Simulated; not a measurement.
# F6CdPd, r2SCAN: a self-consistent calculation at fixed positions

Program: an electronic-structure code (development build), plane waves with its own PAW datasets. The cell is strained, with displaced atoms. It was generated, and needn't be a real material.

## Input

Lengths are in Å, energies in eV and positions fractional. Keys for the starting density, mixing and convergence are left out.

```yaml
crystal:
  lattice:
    - [5.107951, 0.138435, 0.186441]
    - [-2.434087, 4.270436, -0.113402]
    - [-2.33797, 1.35533, 4.545009]
  atoms:
    - { symbol: F, position: [0.245207, 0.084852, 0.743857] }
    - { symbol: F, position: [0.885856, 0.427587, 0.738263] }
    - { symbol: F, position: [0.514671, 0.749489, 0.72473] }
    - { symbol: F, position: [0.759482, 0.939903, 0.261179] }
    - { symbol: F, position: [0.101588, 0.601534, 0.227093] }
    - { symbol: F, position: [0.435268, 0.265983, 0.250223] }
    - { symbol: Cd, position: [0.492089, 0.461095, 0.516045] }
    - { symbol: Pd, position: [0.010161, 0.990288, 0.017207] }
kpoints:
  mp_grid: { grid: [4, 4, 4], shift: [0.5, 0.0, 0.5] }
magnetization:
  spin_polarized: false
scf:
  occupations: { method: fermi_dirac }
  lower_state_search: "off"
hamiltonian:
  pseudopotentials: { kind: paw }
  xc: r2scan
basis:
  ecutwfc: 500
```

## Result

- Free energy: -20106.2927 eV per cell, -2513.2866 eV per atom (its zero depends on the PAW datasets)
- Energy extrapolated to zero smearing: -20106.2709 eV per cell
- Valence electrons: 80
- k-points at the start of the run: 32
- Spin: not polarised

Electrons near each atom are the smooth valence density's integral over a sphere (radii in Å: F 0.96, Cd 1.40, Pd 1.40). The spheres may overlap, only waves up to 11 Å⁻¹ are summed, and the values aren't ionic charges.

| Atom | Electrons |
|---|---|
| F 1 | 6.76 |
| F 2 | 6.71 |
| F 3 | 6.63 |
| F 4 | 6.65 |
| F 5 | 6.69 |
| F 6 | 6.72 |
| Cd 7 | 19.49 |
| Pd 8 | 17.03 |

Long-wave Fourier components of the smooth valence density, as its integral over the cell times exp(-iG·r), in electrons:

| h k l | d, Å | Re | Im |
|---|---|---|---|
| 0 0 1 | 4.635 | -3.30 | 0.14 |
| 1 0 0 | 4.358 | -3.73 | -3.18 |
| 0 1 0 | 4.153 | -1.71 | -2.81 |
| 1 -1 -1 | 4.020 | -3.76 | 1.78 |
| 1 -1 0 | 3.768 | 25.2 | -4.98 |
| 1 0 -1 | 3.679 | 27.3 | 2.55 |
| 0 1 1 | 3.658 | 26.2 | 0.80 |
| 1 0 1 | 2.834 | 26.1 | -4.20 |
| 0 1 -1 | 2.728 | 21.8 | 6.18 |
| 1 -1 -2 | 2.614 | 23.7 | -0.39 |
| 1 1 0 | 2.575 | 12.3 | 3.76 |
| 2 -1 -1 | 2.546 | 2.18 | -4.29 |
| 1 -2 -1 | 2.456 | 7.08 | -6.62 |
| 1 -1 1 | 2.411 | -1.73 | -0.85 |

This state isn't known to be the ground state.
